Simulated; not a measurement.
# As4Ru2, PBEsol: a self-consistent calculation at fixed positions

Program: an electronic-structure code (development build), plane waves with its own PAW datasets. The cell is a known structure type with other elements put in, at an estimated volume. It was generated, and needn't be a real material.

## Input

Lengths are in Å, energies in eV and positions fractional. Keys for the starting density, mixing and convergence are left out.

```yaml
crystal:
  lattice:
    - [5.51154451, 0.0, 0.0]
    - [0.0, 6.20235202, 0.0]
    - [0.0, 0.0, 2.97951563]
  atoms:
    - { symbol: As, position: [0.18, 0.36, 0.0] }
    - { symbol: As, position: [0.82, 0.64, 0.0] }
    - { symbol: As, position: [0.68, 0.14, 0.5] }
    - { symbol: As, position: [0.32, 0.86, 0.5] }
    - { symbol: Ru, position: [0.0, 0.0, 0.0], spin: 2, spin_axis: [0.50379, -0.8419, -0.19342] }
    - { symbol: Ru, position: [0.5, 0.5, 0.5], spin: 2, spin_axis: [0.63771, -0.53819, 0.55107] }
kpoints:
  mp_grid: { grid: [3, 3, 6], shift: [0.5, 0.5, 0.0] }
magnetization:
  noncollinear: true
  spin_orbit: false
scf:
  occupations: { method: fermi_dirac, width: 0.1268 }
hamiltonian:
  pseudopotentials: { kind: paw }
  xc: pbesol
basis:
  ecutwfc: 420
```

## Result

- Free energy: -30887.5028 eV per cell, -5147.9171 eV per atom (its zero depends on the PAW datasets)
- Energy extrapolated to zero smearing: -30887.4854 eV per cell
- Valence electrons: 92
- k-points at the start of the run: 16
- Spin: spinor wavefunctions, with every site's spin moment under 0.01 μB

Electrons near each atom are the smooth valence density's integral over a sphere (radii in Å: As 1.40, Ru 1.40). The spheres may overlap, only waves up to 11 Å⁻¹ are summed, and the values aren't ionic charges.

| Atom | Electrons |
|---|---|
| As 1 | 14.23 |
| As 2 | 14.23 |
| As 3 | 14.23 |
| As 4 | 14.23 |
| Ru 5 | 15.49 |
| Ru 6 | 15.49 |

Long-wave Fourier components of the smooth valence density, as its integral over the cell times exp(-iG·r), in electrons:

| h k l | d, Å | Re | Im |
|---|---|---|---|
| 1 1 0 | 4.120 | 11.3 | 0.00 |
| 1 -1 0 | 4.120 | 11.3 | 0.00 |
| 0 2 0 | 3.101 | 12.2 | 0.00 |
| 2 0 0 | 2.756 | -6.35 | 0.00 |
| 1 2 0 | 2.703 | 32.9 | 0.00 |
| 1 -2 0 | 2.703 | -32.9 | 0.00 |
| 0 1 1 | 2.686 | -6.33 | 0.00 |
| 0 1 -1 | 2.686 | -6.33 | 0.00 |
| 1 0 1 | 2.621 | 32.5 | 0.00 |
| 1 0 -1 | 2.621 | 32.5 | 0.00 |
| 2 1 0 | 2.518 | -20.9 | 0.00 |
| 2 -1 0 | 2.518 | 20.9 | 0.00 |
| 1 1 1 | 2.414 | -23.7 | 0.00 |
| 1 1 -1 | 2.414 | -23.7 | 0.00 |

This state isn't known to be the ground state.
